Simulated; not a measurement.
# PBO4Na4Mg2Pb2, r2SCAN: a self-consistent calculation at fixed positions

Program: an electronic-structure code (development build), plane waves with its own PAW datasets. The cell is a stack of two films. It was generated, and needn't be a real material.

## Input

Lengths are in Å, energies in eV and positions fractional. Keys for the starting density, mixing and convergence are left out.

```yaml
crystal:
  lattice:
    - [4.479455, -0.063033, -0.065544]
    - [2.18372, 4.132877, -0.110057]
    - [-0.213787, -0.283708, 15.031052]
  atoms:
    - { symbol: P, position: [0.313445, 0.319585, 0.162171] }
    - { symbol: B, position: [0.643469, 0.728994, 0.118057] }
    - { symbol: O, position: [0.741429, 0.762547, 0.049851] }
    - { symbol: O, position: [0.527386, 0.439688, 0.117687] }
    - { symbol: O, position: [0.353323, 0.974347, 0.147104] }
    - { symbol: O, position: [0.927735, 0.612987, 0.175698] }
    - { symbol: Na, position: [0.556978, 0.870429, 0.516786] }
    - { symbol: Na, position: [0.219683, 0.530492, 0.898036] }
    - { symbol: Na, position: [0.55418, 0.836596, 0.771054] }
    - { symbol: Na, position: [0.192811, 0.527568, 0.401103] }
    - { symbol: Mg, position: [0.908386, 0.173893, 0.264533] }
    - { symbol: Mg, position: [0.830995, 0.231976, 0.642625] }
    - { symbol: Pb, position: [0.546698, 0.867835, 0.271264] }
    - { symbol: Pb, position: [0.209121, 0.502728, 0.64968] }
kpoints:
  mp_grid: { grid: [5, 4, 2], shift: [0.0, 0.5, 0.5] }
magnetization:
  spin_polarized: false
scf:
  occupations: { method: fermi_dirac }
hamiltonian:
  pseudopotentials: { kind: paw }
  xc: r2scan
basis:
  ecutwfc: 500
```

## Result

- Free energy: -36831.4449 eV per cell, -2630.8175 eV per atom (its zero depends on the PAW datasets)
- Energy extrapolated to zero smearing: -36831.3689 eV per cell
- Valence electrons: 116
- k-points at the start of the run: 20
- Spin: not polarised

Electrons near each atom are the smooth valence density's integral over a sphere (radii in Å: P 1.39, B 1.15, O 0.95, Na 1.40, Mg 1.40, Pb 1.40). The spheres may overlap, only waves up to 11 Å⁻¹ are summed, and the values aren't ionic charges.

| Atom | Electrons |
|---|---|
| P 1 | 8.19 |
| B 2 | 6.77 |
| O 3 | 6.09 |
| O 4 | 6.00 |
| O 5 | 6.25 |
| O 6 | 6.08 |
| Na 7 | 8.26 |
| Na 8 | 8.13 |
| Na 9 | 8.28 |
| Na 10 | 8.28 |
| Mg 11 | 9.17 |
| Mg 12 | 9.17 |
| Pb 13 | 12.65 |
| Pb 14 | 12.34 |

Long-wave Fourier components of the smooth valence density, as its integral over the cell times exp(-iG·r), in electrons:

| h k l | d, Å | Re | Im |
|---|---|---|---|
| 0 0 1 | 15.018 | -3.69 | -16.6 |
| 0 0 2 | 7.509 | -23.1 | -25.1 |
| 0 0 3 | 5.006 | -0.35 | 8.65 |
| 0 1 0 | 4.161 | -8.91 | 13.6 |
| 0 1 -1 | 4.050 | -5.17 | 15.5 |
| 1 0 0 | 3.990 | -11.9 | -1.04 |
| 0 1 1 | 3.971 | -0.86 | -3.46 |
| 1 1 0 | 3.897 | -20.1 | 2.98 |
| 1 0 -1 | 3.864 | -9.81 | -0.41 |
| 1 0 1 | 3.848 | 3.15 | 4.56 |
| 1 1 -1 | 3.812 | 7.13 | -7.09 |
| 0 0 4 | 3.755 | -9.89 | 5.70 |
| 1 1 1 | 3.732 | -11.8 | 4.98 |
| 0 1 -2 | 3.700 | -2.05 | 4.45 |

This state isn't known to be the ground state.
